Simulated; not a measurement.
# Cs2KF6Cr, r2SCAN: a self-consistent calculation at fixed positions

Program: an electronic-structure code (development build), plane waves with its own PAW datasets. The cell is a known structure type with other elements put in, at an estimated volume. It was generated, and needn't be a real material.

## Input

Lengths are in Å, energies in eV and positions fractional. Keys for the starting density, mixing and convergence are left out.

```yaml
crystal:
  lattice:
    - [0.0, 4.44453124, 4.44453124]
    - [4.44453124, 0.0, 4.44453124]
    - [4.44453124, 4.44453124, 0.0]
  atoms:
    - { symbol: Cs, position: [0.25, 0.25, 0.25] }
    - { symbol: Cs, position: [0.75, 0.75, 0.75] }
    - { symbol: K, position: [0.5, 0.5, 0.5] }
    - { symbol: F, position: [0.78, 0.22, 0.22] }
    - { symbol: F, position: [0.22, 0.78, 0.22] }
    - { symbol: F, position: [0.22, 0.78, 0.78] }
    - { symbol: F, position: [0.78, 0.22, 0.78] }
    - { symbol: F, position: [0.22, 0.22, 0.78] }
    - { symbol: F, position: [0.78, 0.78, 0.22] }
    - { symbol: Cr, position: [0.0, 0.0, 0.0] }
kpoints:
  mp_grid: { grid: [4, 4, 4], shift: [0.0, 0.0, 0.0] }
magnetization:
  spin_polarized: false
scf:
  occupations: { method: fermi_dirac }
  lower_state_search: "off"
hamiltonian:
  pseudopotentials: { kind: paw }
  xc: r2scan
basis:
  ecutwfc: 500
```

## Result

- Free energy: -21166.7886 eV per cell, -2116.6789 eV per atom (its zero depends on the PAW datasets)
- Energy extrapolated to zero smearing: -21166.5822 eV per cell
- Valence electrons: 83
- k-points at the start of the run: 8
- Spin: not polarised

Electrons near each atom are the smooth valence density's integral over a sphere (radii in Å: Cs 1.40, K 1.40, F 0.96, Cr 1.40). The spheres may overlap, only waves up to 11 Å⁻¹ are summed, and the values aren't ionic charges.

| Atom | Electrons |
|---|---|
| Cs 1 | 6.70 |
| Cs 2 | 6.70 |
| K 3 | 7.94 |
| F 4 | 6.74 |
| F 5 | 6.74 |
| F 6 | 6.74 |
| F 7 | 6.74 |
| F 8 | 6.74 |
| F 9 | 6.74 |
| Cr 10 | 13.92 |

Long-wave Fourier components of the smooth valence density, as its integral over the cell times exp(-iG·r), in electrons:

| h k l | d, Å | Re | Im |
|---|---|---|---|
| 0 0 1 | 5.132 | 12.0 | 0.00 |
| 0 1 0 | 5.132 | 12.0 | 0.00 |
| 1 0 0 | 5.132 | 12.0 | 0.00 |
| 1 1 1 | 5.132 | 12.0 | 0.00 |
| 0 1 1 | 4.444 | 20.9 | 0.00 |
| 1 0 1 | 4.444 | 20.9 | 0.00 |
| 1 1 0 | 4.444 | 20.9 | 0.00 |
| 0 1 -1 | 3.143 | 11.5 | 0.00 |
| 1 0 -1 | 3.143 | 11.5 | 0.00 |
| 1 1 2 | 3.143 | 11.5 | 0.00 |
| 1 2 1 | 3.143 | 11.5 | 0.00 |
| 1 -1 0 | 3.143 | 11.5 | 0.00 |
| 2 1 1 | 3.143 | 11.5 | 0.00 |
| 0 1 2 | 2.680 | 2.32 | 0.00 |

This state isn't known to be the ground state.
